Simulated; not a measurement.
# Cs3Cl9Mn3, PBE: a self-consistent calculation at fixed positions

Program: an electronic-structure code (development build), plane waves with its own PAW datasets. The cell is strained, with displaced atoms. It was generated, and needn't be a real material.

## Input

Lengths are in Å, energies in eV and positions fractional. Keys for the starting density, mixing and convergence are left out.

```yaml
crystal:
  lattice:
    - [3.81648, 6.323855, -0.153239]
    - [-3.556485, 6.173747, -0.104179]
    - [-0.147944, -4.351503, 9.203475]
  atoms:
    - { symbol: Cs, position: [0.215958, 0.23811, 0.63365] }
    - { symbol: Cs, position: [0.8102, 0.755808, 0.356263] }
    - { symbol: Cl, position: [0.733088, 0.228476, 0.672568] }
    - { symbol: Cl, position: [0.690571, 0.700135, 0.68908] }
    - { symbol: Cl, position: [0.222615, 0.730578, 0.662063] }
    - { symbol: Cl, position: [0.328237, 0.743213, 0.33178] }
    - { symbol: Cl, position: [0.767793, 0.265983, 0.354369] }
    - { symbol: Cl, position: [0.290514, 0.285622, 0.345441] }
    - { symbol: Cs, position: [0.006331, 0.007618, 0.025024] }
    - { symbol: Mn, position: [0.394022, 0.387483, 0.139488] }
    - { symbol: Mn, position: [0.608847, 0.610058, 0.828115] }
    - { symbol: Mn, position: [0.489285, 0.509122, 0.496801] }
    - { symbol: Cl, position: [0.472977, 0.512039, 0.988076] }
    - { symbol: Cl, position: [0.971542, 0.525249, 0.003764] }
    - { symbol: Cl, position: [0.501377, 0.008887, 0.012901] }
kpoints:
  mp_grid: { grid: [3, 3, 2], shift: [0.0, 0.0, 0.0] }
magnetization:
  spin_polarized: false
scf:
  occupations: { method: fermi_dirac }
  lower_state_search: "off"
hamiltonian:
  pseudopotentials: { kind: paw }
  xc: pbe
basis:
  ecutwfc: 420
```

## Result

- Free energy: -38438.4898 eV per cell, -2562.5660 eV per atom (its zero depends on the PAW datasets)
- Energy extrapolated to zero smearing: -38438.1264 eV per cell
- Valence electrons: 135
- k-points at the start of the run: 10
- Spin: not polarised

Electrons near each atom are the smooth valence density's integral over a sphere (radii in Å: Cs 1.40, Cl 1.28, Mn 1.40). The spheres may overlap, only waves up to 11 Å⁻¹ are summed, and the values aren't ionic charges.

| Atom | Electrons |
|---|---|
| Cs 1 | 6.69 |
| Cs 2 | 6.69 |
| Cl 3 | 6.18 |
| Cl 4 | 6.34 |
| Cl 5 | 6.19 |
| Cl 6 | 6.22 |
| Cl 7 | 6.19 |
| Cl 8 | 6.21 |
| Cs 9 | 6.68 |
| Mn 10 | 14.02 |
| Mn 11 | 14.32 |
| Mn 12 | 14.27 |
| Cl 13 | 6.22 |
| Cl 14 | 6.19 |
| Cl 15 | 6.21 |

Long-wave Fourier components of the smooth valence density, as its integral over the cell times exp(-iG·r), in electrons:

| h k l | d, Å | Re | Im |
|---|---|---|---|
| 0 0 1 | 9.111 | -0.95 | 0.73 |
| 1 0 0 | 6.244 | -35.5 | -0.71 |
| 1 1 -1 | 6.139 | -34.2 | 1.35 |
| 0 1 0 | 6.065 | -36.5 | 1.16 |
| 1 0 -1 | 5.914 | 16.4 | 1.74 |
| 0 1 -1 | 5.694 | 17.5 | 2.68 |
| 1 1 0 | 5.592 | 19.4 | -0.53 |
| 1 1 -2 | 4.704 | -11.3 | 6.96 |
| 1 0 1 | 4.622 | -11.9 | -0.74 |
| 0 1 1 | 4.583 | -9.96 | -2.01 |
| 0 0 2 | 4.556 | 7.14 | -1.67 |
| 1 0 -2 | 4.240 | 13.4 | -4.01 |
| 0 1 -2 | 4.131 | 11.2 | -1.64 |
| 1 1 1 | 4.032 | 11.8 | 2.95 |

This state isn't known to be the ground state.
